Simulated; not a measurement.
# Hg8O4I4, r2SCAN: a self-consistent calculation at fixed positions

Program: an electronic-structure code (development build), plane waves with its own PAW datasets. The cell is a crystal's, with a point defect. It was generated, and needn't be a real material.

## Input

Lengths are in Å, energies in eV and positions fractional. Keys for the starting density, mixing and convergence are left out.

```yaml
crystal:
  lattice:
    - [-0.067374, 7.097991, -0.016336]
    - [8.657035, -3.633939, 0.004192]
    - [1.324239, 0.002344, -6.718152]
  atoms:
    - { symbol: Hg, position: [0.796857, 0.839441, 0.725225] }
    - { symbol: Hg, position: [0.930065, 0.170067, 0.670327] }
    - { symbol: Hg, position: [0.239864, 0.171404, 0.224996] }
    - { symbol: Hg, position: [0.128544, 0.85898, 0.275597] }
    - { symbol: O, position: [0.351905, 0.481521, 0.788527] }
    - { symbol: Hg, position: [0.846388, 0.48573, 0.728826] }
    - { symbol: Hg, position: [0.68635, 0.516115, 0.209458] }
    - { symbol: Hg, position: [0.163891, 0.455722, 0.239104] }
    - { symbol: I, position: [0.430896, 0.23288, 0.693761] }
    - { symbol: I, position: [0.184656, 0.766774, 0.83605] }
    - { symbol: I, position: [0.523585, 0.782405, 0.352495] }
    - { symbol: I, position: [0.795077, 0.215571, 0.171465] }
    - { symbol: Hg, position: [0.621617, 0.613689, 0.833132] }
    - { symbol: O, position: [0.026898, 0.444659, 0.640931] }
    - { symbol: O, position: [0.342186, 0.41, 0.164926] }
    - { symbol: O, position: [0.96525, 0.597208, 0.393029] }
kpoints:
  mp_grid: { grid: [3, 2, 3], shift: [0.0, 0.0, 0.5] }
magnetization:
  spin_polarized: false
scf:
  occupations: { method: fermi_dirac }
  lower_state_search: "off"
hamiltonian:
  pseudopotentials: { kind: paw }
  xc: r2scan
basis:
  ecutwfc: 500
```

## Result

- Free energy: -142983.9898 eV per cell, -8936.4994 eV per atom (its zero depends on the PAW datasets)
- Energy extrapolated to zero smearing: -142983.8750 eV per cell
- Valence electrons: 252
- k-points at the start of the run: 10
- Spin: not polarised

Electrons near each atom are the smooth valence density's integral over a sphere (radii in Å: Hg 1.40, O 0.95, I 1.40). The spheres may overlap, only waves up to 11 Å⁻¹ are summed, and the values aren't ionic charges.

| Atom | Electrons |
|---|---|
| Hg 1 | 19.49 |
| Hg 2 | 18.47 |
| Hg 3 | 18.65 |
| Hg 4 | 18.50 |
| O 5 | 5.52 |
| Hg 6 | 19.66 |
| Hg 7 | 18.49 |
| Hg 8 | 19.58 |
| I 9 | 14.99 |
| I 10 | 15.05 |
| I 11 | 15.06 |
| I 12 | 15.08 |
| Hg 13 | 19.96 |
| O 14 | 5.93 |
| O 15 | 6.15 |
| O 16 | 5.48 |

Long-wave Fourier components of the smooth valence density, as the integral over the cell of the density times exp(-iG·r), in electrons:

| h k l | d, Å | Re | Im |
|---|---|---|---|
| 0 1 0 | 8.459 | -40.4 | 2.45 |
| 0 0 1 | 6.718 | -2.34 | -0.60 |
| 1 -1 0 | 6.591 | 20.7 | -9.91 |
| 1 0 0 | 6.498 | 20.7 | 9.53 |
| 0 1 1 | 5.841 | -25.2 | -2.00 |
| 1 -1 -1 | 4.882 | 5.79 | -16.3 |
| 1 0 1 | 4.866 | -51.3 | 0.22 |
| 0 1 -1 | 4.825 | 0.21 | 3.09 |
| 1 -1 1 | 4.546 | 8.55 | -1.62 |
| 1 0 -1 | 4.497 | 29.6 | -5.72 |
| 1 -2 0 | 4.458 | -8.83 | 2.97 |
| 1 1 0 | 4.373 | -1.49 | -25.1 |
| 0 2 0 | 4.229 | -16.1 | -0.46 |
| 1 -2 -1 | 4.002 | -17.8 | -22.1 |

This state isn't known to be the ground state.
